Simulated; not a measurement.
# Sr4Zn8, PBEsol: a self-consistent calculation at fixed positions

Program: an electronic-structure code (development build), plane waves with its own PAW datasets. The cell is a slab in vacuum. It was generated, and needn't be a real material.

## Input

Lengths are in Å, energies in eV and positions fractional. Keys for the starting density, mixing and convergence are left out.

```yaml
crystal:
  lattice:
    - [4.909906, 0.0, 0.0]
    - [2.368237, 5.671288, 0.0]
    - [0.0, 0.0, 22.584594]
  atoms:
    - { symbol: Sr, position: [0.691979, 0.180437, 0.186519] }
    - { symbol: Sr, position: [0.184278, 0.189161, 0.42095] }
    - { symbol: Sr, position: [0.843542, 0.809908, 0.051712] }
    - { symbol: Sr, position: [0.378711, 0.814623, 0.286375] }
    - { symbol: Zn, position: [0.953856, 0.611353, 0.187238] }
    - { symbol: Zn, position: [0.480984, 0.601231, 0.413445] }
    - { symbol: Zn, position: [0.13028, 0.228115, 0.094729] }
    - { symbol: Zn, position: [0.658336, 0.222736, 0.328804] }
    - { symbol: Zn, position: [0.545697, 0.386315, 0.054369] }
    - { symbol: Zn, position: [0.081514, 0.401921, 0.287574] }
    - { symbol: Zn, position: [0.38236, 0.777369, 0.143681] }
    - { symbol: Zn, position: [0.898713, 0.747237, 0.378096] }
kpoints:
  mp_grid: { grid: [4, 3, 1], shift: [0.5, 0.0, 0.0] }
magnetization:
  spin_polarized: false
scf:
  occupations: { method: fermi_dirac }
  lower_state_search: "off"
hamiltonian:
  pseudopotentials: { kind: paw }
  xc: pbesol
basis:
  ecutwfc: 420
```

## Result

- Free energy: -40216.2363 eV per cell, -3351.3530 eV per atom (its zero depends on the PAW datasets)
- Energy extrapolated to zero smearing: -40216.0914 eV per cell
- Valence electrons: 136
- k-points at the start of the run: 6
- Spin: not polarised

Electrons near each atom are the smooth valence density's integral over a sphere (radii in Å: Sr 1.40, Zn 1.40). The spheres may overlap, only waves up to 11 Å⁻¹ are summed, and the values aren't ionic charges.

| Atom | Electrons |
|---|---|
| Sr 1 | 8.05 |
| Sr 2 | 8.01 |
| Sr 3 | 8.01 |
| Sr 4 | 8.05 |
| Zn 5 | 11.14 |
| Zn 6 | 11.08 |
| Zn 7 | 11.08 |
| Zn 8 | 11.09 |
| Zn 9 | 11.04 |
| Zn 10 | 11.15 |
| Zn 11 | 11.11 |
| Zn 12 | 11.09 |

Long-wave Fourier components of the smooth valence density, as its integral over the cell times exp(-iG·r), in electrons:

| h k l | d, Å | Re | Im |
|---|---|---|---|
| 0 0 1 | 22.585 | 8.09 | -94.0 |
| 0 0 2 | 11.292 | -10.9 | -1.17 |
| 0 0 3 | 7.528 | 11.1 | -37.1 |
| 0 1 0 | 5.671 | -17.0 | 0.28 |
| 0 0 4 | 5.646 | -26.8 | -10.0 |
| 0 1 1 | 5.500 | 2.13 | 6.76 |
| 0 1 -1 | 5.500 | -0.16 | -15.9 |
| 0 1 2 | 5.068 | -0.47 | -4.38 |
| 0 1 -2 | 5.068 | 2.69 | 1.07 |
| 1 0 0 | 4.531 | -0.07 | 0.97 |
| 0 1 3 | 4.530 | -1.08 | -7.62 |
| 0 1 -3 | 4.530 | -4.28 | -11.9 |
| 0 0 5 | 4.517 | 2.35 | -2.27 |
| 1 1 0 | 4.481 | -2.41 | -0.06 |

This state isn't known to be the ground state.
